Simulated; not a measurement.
# C2MgLu, r2SCAN: a self-consistent calculation at fixed positions

Program: an electronic-structure code (development build), plane waves with its own PAW datasets. The cell is a known structure type with other elements put in, then strained and with its atoms displaced. It was generated, and needn't be a real material.

## Input

Lengths are in Å, energies in eV and positions fractional. Keys for the starting density, mixing and convergence are left out.

```yaml
crystal:
  lattice:
    - [0.023577, 2.848225, 2.969583]
    - [2.858263, 0.026253, 2.966907]
    - [2.929092, 2.916378, -0.044576]
  atoms:
    - { symbol: C, position: [0.245868, 0.252084, 0.244586] }
    - { symbol: C, position: [0.734975, 0.751242, 0.755511] }
    - { symbol: Mg, position: [0.014914, 0.98989, 0.007082] }
    - { symbol: Lu, position: [0.50964, 0.491238, 0.498278] }
kpoints:
  mp_grid: { grid: [5, 5, 5], shift: [0.0, 0.0, 0.5] }
magnetization:
  spin_polarized: false
scf:
  occupations: { method: gaussian, width: 0.0299 }
  lower_state_search: "off"
hamiltonian:
  pseudopotentials: { kind: paw }
  xc: r2scan
basis:
  ecutwfc: 500
```

## Result

- Free energy: -17170.5152 eV per cell, -4292.6288 eV per atom (its zero depends on the PAW datasets)
- Energy extrapolated to zero smearing: -17170.5142 eV per cell
- Valence electrons: 43
- k-points at the start of the run: 63
- Spin: not polarised

Electrons near each atom are the smooth valence density's integral over a sphere (radii in Å: C 1.06, Mg 1.40, Lu 1.40). The spheres may overlap, only waves up to 11 Å⁻¹ are summed, and the values aren't ionic charges.

| Atom | Electrons |
|---|---|
| C 1 | 3.53 |
| C 2 | 3.53 |
| Mg 3 | 9.23 |
| Lu 4 | 23.11 |

Long-wave Fourier components of the smooth valence density, as its integral over the cell times exp(-iG·r), in electrons:

| h k l | d, Å | Re | Im |
|---|---|---|---|
| 0 0 1 | 3.434 | -10.8 | -0.54 |
| 1 1 1 | 3.366 | -10.9 | -0.66 |
| 1 0 0 | 3.327 | -11.0 | 0.40 |
| 0 1 0 | 3.323 | -10.8 | -0.53 |
| 1 1 0 | 2.990 | 19.5 | -0.56 |
| 0 1 1 | 2.881 | 19.1 | 1.30 |
| 1 0 1 | 2.868 | 19.0 | -2.09 |
| 1 0 -1 | 2.091 | 21.5 | -1.06 |
| 0 1 -1 | 2.084 | 21.4 | 1.18 |
| 1 1 2 | 2.066 | 21.3 | -0.36 |
| 1 2 1 | 2.058 | 21.1 | 0.80 |
| 2 1 1 | 2.055 | 21.0 | -1.42 |
| 1 -1 0 | 2.000 | 20.4 | -2.17 |
| 1 1 -1 | 1.811 | -5.97 | 0.24 |

This state isn't known to be the ground state.
